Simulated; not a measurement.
# AuS4, a composed functional: a self-consistent calculation at fixed positions

Program: an electronic-structure code (development build), plane waves with its own PAW datasets. The system is an isolated atom, molecule or cluster in a periodic box.

## Input

Lengths are in Å, energies in eV and positions fractional. Keys for the starting density, mixing and convergence are left out.

```yaml
crystal:
  lattice:
    - [11.702575, 0.0, 0.0]
    - [0.0, 11.797163, 0.0]
    - [0.0, 0.0, 11.457383]
  atoms:
    - { symbol: Au, position: [0.505474143, 0.493460699, 0.494888753] }
    - { symbol: S, position: [0.586504424, 0.620649409, 0.587146061] }
    - { symbol: S, position: [0.617583228, 0.409185998, 0.396805027] }
    - { symbol: S, position: [0.382416772, 0.568853448, 0.390600632] }
    - { symbol: S, position: [0.425594886, 0.379350591, 0.609399368] }
kpoints:
  mp_grid: { grid: [1, 1, 1], shift: [0, 0, 0] }
magnetization:
  spin_polarized: false
scf:
  occupations: { method: fermi_dirac }
hamiltonian:
  pseudopotentials: { kind: paw }
  xc:
    exchange: pbe
    correlation: pbe
    exx: { coeff: 0.32, omega: 0.332 }
basis:
  ecutwfc: 420
```

## Result

- Free energy: -16753.5487 eV per cell, -3350.7097 eV per atom (its zero depends on the PAW datasets)
- Valence electrons: 43
- k-points at the start of the run: 1
- Spin: not polarised

Electrons near each atom are the smooth valence density's integral over a sphere (radii in Å: Au 1.40, S 1.32). The spheres may overlap, only waves up to 11 Å⁻¹ are summed, and the values aren't ionic charges.

| Atom | Electrons |
|---|---|
| Au 1 | 18.94 |
| S 2 | 5.39 |
| S 3 | 5.57 |
| S 4 | 5.38 |
| S 5 | 5.33 |

Long-wave Fourier components of the smooth valence density, as its integral over the cell times exp(-iG·r), in electrons:

| h k l | d, Å | Re | Im |
|---|---|---|---|
| 0 1 0 | 11.797 | -36.4 | -1.43 |
| 1 0 0 | 11.703 | -36.5 | 0.98 |
| 0 0 1 | 11.457 | -36.3 | -1.04 |
| 1 1 0 | 8.308 | 31.2 | 0.71 |
| 1 -1 0 | 8.308 | 31.4 | -1.94 |
| 0 1 1 | 8.219 | 31.2 | 2.82 |
| 0 1 -1 | 8.219 | 31.1 | -0.84 |
| 1 0 1 | 8.187 | 31.3 | -1.10 |
| 1 0 -1 | 8.187 | 31.3 | -1.22 |
| 1 1 1 | 6.726 | -27.0 | -4.85 |
| 1 1 -1 | 6.726 | -27.0 | 4.56 |
| 1 -1 1 | 6.726 | -27.0 | 4.72 |
| 1 -1 -1 | 6.726 | -27.7 | -1.22 |
| 0 2 0 | 5.899 | 22.0 | 2.04 |

This state isn't known to be the ground state.
